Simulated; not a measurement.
# V2Cl4, r2SCAN +U: a self-consistent calculation at fixed positions

Program: an electronic-structure code (development build), plane waves with its own PAW datasets. The cell is a known structure type with other elements put in, at an estimated volume. It was generated, and needn't be a real material.

## Input

Lengths are in Å, energies in eV and positions fractional. Keys for the starting density, mixing and convergence are left out.

```yaml
crystal:
  lattice:
    - [5.92190321, 0.0, 0.0]
    - [0.0, 5.92190321, 0.0]
    - [0.0, 0.0, 3.892773]
  atoms:
    - { symbol: V, position: [0.0, 0.0, 0.0], spin: 3.0 }
    - { symbol: V, position: [0.5, 0.5, 0.5], spin: 3.0 }
    - { symbol: Cl, position: [0.304, 0.304, 0.0] }
    - { symbol: Cl, position: [0.696, 0.696, 0.0] }
    - { symbol: Cl, position: [0.804, 0.196, 0.5] }
    - { symbol: Cl, position: [0.196, 0.804, 0.5] }
kpoints:
  mp_grid: { grid: [3, 3, 5], shift: [0.0, 0.0, 0.5] }
magnetization:
  spin_polarized: true
scf:
  occupations: { method: fermi_dirac, width: 0.0924 }
hamiltonian:
  pseudopotentials: { kind: paw }
  xc: r2scan
  hubbard:
    projectors: all-electron-ortho-atomic
    sites: [{ species: V, l: d, u_eff: 5.05 }]
basis:
  ecutwfc: 500
```

## Result

- Free energy: -10175.5562 eV per cell, -1695.9260 eV per atom (its zero depends on the PAW datasets)
- Energy extrapolated to zero smearing: -10175.5562 eV per cell
- Valence electrons: 54
- k-points at the start of the run: 9
- Spin: collinear
- Total spin moment of the cell: about 6.0 μB

Electrons near each atom are the smooth valence density's integral over a sphere (radii in Å: V 1.40, Cl 1.28). The spheres may overlap, only waves up to 11 Å⁻¹ are summed, and the values aren't ionic charges. The spin moments are the program's own, from other spheres that don't overlap.

| Atom | Electrons | Spin moment, μB |
|---|---|---|
| V 1 | 11.71 | 2.59 |
| V 2 | 11.71 | 2.59 |
| Cl 3 | 6.31 | -0.01 |
| Cl 4 | 6.31 | -0.01 |
| Cl 5 | 6.31 | -0.01 |
| Cl 6 | 6.31 | -0.01 |

Long-wave Fourier components of the smooth valence density, as the integral over the cell of the density times exp(-iG·r), in electrons:

| h k l | d, Å | Re | Im |
|---|---|---|---|
| 1 1 0 | 4.187 | 21.9 | 0.00 |
| 1 -1 0 | 4.187 | 21.9 | 0.00 |
| 0 1 1 | 3.253 | 12.2 | 0.00 |
| 0 1 -1 | 3.253 | 12.2 | 0.00 |
| 1 0 1 | 3.253 | 12.2 | 0.00 |
| 1 0 -1 | 3.253 | 12.2 | 0.00 |
| 0 2 0 | 2.961 | 5.79 | 0.00 |
| 2 0 0 | 2.961 | 5.79 | 0.00 |
| 1 1 1 | 2.851 | -11.6 | 0.00 |
| 1 1 -1 | 2.851 | -11.6 | 0.00 |
| 1 -1 1 | 2.851 | 11.6 | 0.00 |
| 1 -1 -1 | 2.851 | 11.6 | 0.00 |
| 1 2 0 | 2.648 | 6.85 | 0.00 |
| 1 -2 0 | 2.648 | -6.85 | 0.00 |

This state isn't known to be the ground state.
